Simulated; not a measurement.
# Sm2S4Li2, r2SCAN +U: a self-consistent calculation at fixed positions

Program: an electronic-structure code (development build), plane waves with its own PAW datasets. The cell is a known structure type with other elements put in, at an estimated volume. It was generated, and needn't be a real material.

## Input

Lengths are in Å, energies in eV and positions fractional. Keys for the starting density, mixing and convergence are left out.

```yaml
crystal:
  lattice:
    - [1.88648921, 3.2674958, 0.0]
    - [-1.88648921, 3.2674958, 0.0]
    - [0.0, -4.35665381, 12.75085092]
  atoms:
    - { symbol: Sm, position: [0.0, 0.0, 0.0], spin: 5.0 }
    - { symbol: Sm, position: [0.0, 0.0, 0.5], spin: 5.0 }
    - { symbol: S, position: [0.25716, 0.25716, 0.38574] }
    - { symbol: S, position: [0.25716, 0.25716, 0.88574] }
    - { symbol: S, position: [0.74284, 0.74284, 0.11426] }
    - { symbol: S, position: [0.74284, 0.74284, 0.61426] }
    - { symbol: Li, position: [0.5, 0.5, 0.25] }
    - { symbol: Li, position: [0.5, 0.5, 0.75] }
kpoints:
  mp_grid: { grid: [6, 6, 2], shift: [0.5, 0.5, 0.0] }
magnetization:
  spin_polarized: true
scf:
  occupations: { method: gaussian, width: 0.1436 }
hamiltonian:
  pseudopotentials: { kind: paw }
  xc: r2scan
  hubbard:
    projectors: all-electron-ortho-atomic
    sites: [{ species: Sm, l: f, u_eff: 6.2 }]
basis:
  ecutwfc: 500
```

## Result

- Free energy: -20562.8080 eV per cell, -2570.3510 eV per atom (its zero depends on the PAW datasets)
- Energy extrapolated to zero smearing: -20562.8080 eV per cell
- Valence electrons: 62
- k-points at the start of the run: 36 (the crystal's symmetry wasn't imposed)
- Spin: collinear
- Total spin moment of the cell: about 10.0 μB

Electrons near each atom are the smooth valence density's integral over a sphere (radii in Å: Sm 1.40, S 1.32, Li 1.40). The spheres may overlap, only waves up to 11 Å⁻¹ are summed, and the values aren't ionic charges. The spin moments are the program's own, from other spheres that don't overlap.

| Atom | Electrons | Spin moment, μB |
|---|---|---|
| Sm 1 | 13.82 | 4.97 |
| Sm 2 | 13.82 | 4.97 |
| S 3 | 5.56 | -0.04 |
| S 4 | 5.56 | -0.04 |
| S 5 | 5.56 | -0.04 |
| S 6 | 5.56 | -0.04 |
| Li 7 | 2.45 | -0.01 |
| Li 8 | 2.45 | -0.01 |

Long-wave Fourier components of the smooth valence density, as the integral over the cell of the density times exp(-iG·r), in electrons:

| h k l | d, Å | Re | Im |
|---|---|---|---|
| 0 0 2 | 6.375 | 24.7 | 0.00 |
| 1 1 -2 | 3.221 | 14.0 | 0.00 |
| 1 0 0 | 3.221 | 14.0 | 0.00 |
| 0 1 0 | 3.221 | 14.0 | 0.00 |
| 0 0 4 | 3.188 | 10.4 | 0.00 |
| 1 1 0 | 3.092 | 9.98 | 0.00 |
| 1 0 -2 | 3.092 | 9.98 | 0.00 |
| 0 1 -2 | 3.092 | 9.98 | 0.00 |
| 1 0 2 | 2.698 | 27.4 | 0.00 |
| 0 1 2 | 2.698 | 27.5 | 0.00 |
| 1 1 -4 | 2.698 | 27.5 | 0.00 |
| 1 1 2 | 2.485 | 8.89 | 0.00 |
| 1 0 -4 | 2.485 | 8.90 | 0.00 |
| 0 1 -4 | 2.485 | 8.89 | 0.00 |

This state isn't known to be the ground state. An open f shell has many self-consistent states, and a run often ends in a higher one.
